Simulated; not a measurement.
# Cl6Si2, Hartree-Fock: a self-consistent calculation at fixed positions

Program: an electronic-structure code (development build), plane waves with its own PAW datasets. The cell is a known structure type with other elements put in, at an estimated volume. It was generated, and needn't be a real material.

## Input

Lengths are in Å, energies in eV and positions fractional. Keys for the starting density, mixing and convergence are left out.

```yaml
crystal:
  lattice:
    - [3.143339, 5.444419, 0.0]
    - [-3.143339, 5.444419, 0.0]
    - [0.0, 0.0, 6.772655]
  atoms:
    - { symbol: Cl, position: [0.0455, 0.3308, 0.25] }
    - { symbol: Cl, position: [0.6692, 0.3763, 0.75] }
    - { symbol: Cl, position: [0.6237, 0.0455, 0.25] }
    - { symbol: Cl, position: [0.9545, 0.6692, 0.75] }
    - { symbol: Cl, position: [0.3308, 0.6237, 0.25] }
    - { symbol: Cl, position: [0.3763, 0.9545, 0.75] }
    - { symbol: Si, position: [0.3333, 0.3334, 0.25] }
    - { symbol: Si, position: [0.6666, 0.6667, 0.75] }
kpoints:
  mp_grid: { grid: [2, 2, 2], shift: [0, 0, 0] }
magnetization:
  spin_polarized: false
scf:
  occupations: { method: fermi_dirac, width: 0.0199 }
hamiltonian:
  pseudopotentials: { kind: paw }
  xc: hf
basis:
  ecutwfc: 420
```

## Result

The hybrid ran on the mesh above. Its free energy and density were then corrected to a 4×4×3 mesh, by adding the change that a PBE run showed between the two meshes.

- Free energy: -7635.6765 eV per cell, -954.4596 eV per atom (its zero depends on the PAW datasets)
- Valence electrons: 50
- k-points at the start of the run: 8
- Spin: not polarised

Electrons near each atom are the smooth valence density's integral over a sphere (radii in Å: Cl 1.28, Si 1.40). The spheres may overlap, only waves up to 11 Å⁻¹ are summed, and the values aren't ionic charges.

| Atom | Electrons |
|---|---|
| Cl 1 | 6.47 |
| Cl 2 | 6.55 |
| Cl 3 | 6.47 |
| Cl 4 | 6.55 |
| Cl 5 | 6.47 |
| Cl 6 | 6.55 |
| Si 7 | 5.38 |
| Si 8 | 5.72 |

Long-wave Fourier components of the smooth valence density, as its integral over the cell times exp(-iG·r), in electrons:

| h k l | d, Å | Re | Im |
|---|---|---|---|
| 0 0 1 | 6.773 | 0.00 | 0.68 |
| 0 1 0 | 5.444 | -5.30 | 0.36 |
| 1 0 0 | 5.444 | -5.30 | 0.36 |
| 1 1 0 | 5.444 | -5.29 | -0.36 |
| 0 1 1 | 4.243 | -7.89 | -0.07 |
| 0 1 -1 | 4.243 | 7.89 | 0.07 |
| 1 0 1 | 4.243 | -7.89 | -0.07 |
| 1 0 -1 | 4.243 | 7.89 | 0.07 |
| 1 1 1 | 4.243 | 7.89 | -0.07 |
| 1 1 -1 | 4.243 | -7.89 | 0.07 |
| 0 0 2 | 3.386 | -26.6 | 0.00 |
| 1 -1 0 | 3.143 | -7.90 | -0.28 |
| 1 2 0 | 3.143 | -7.90 | -0.28 |
| 2 1 0 | 3.143 | -7.90 | 0.28 |

This state isn't known to be the ground state.
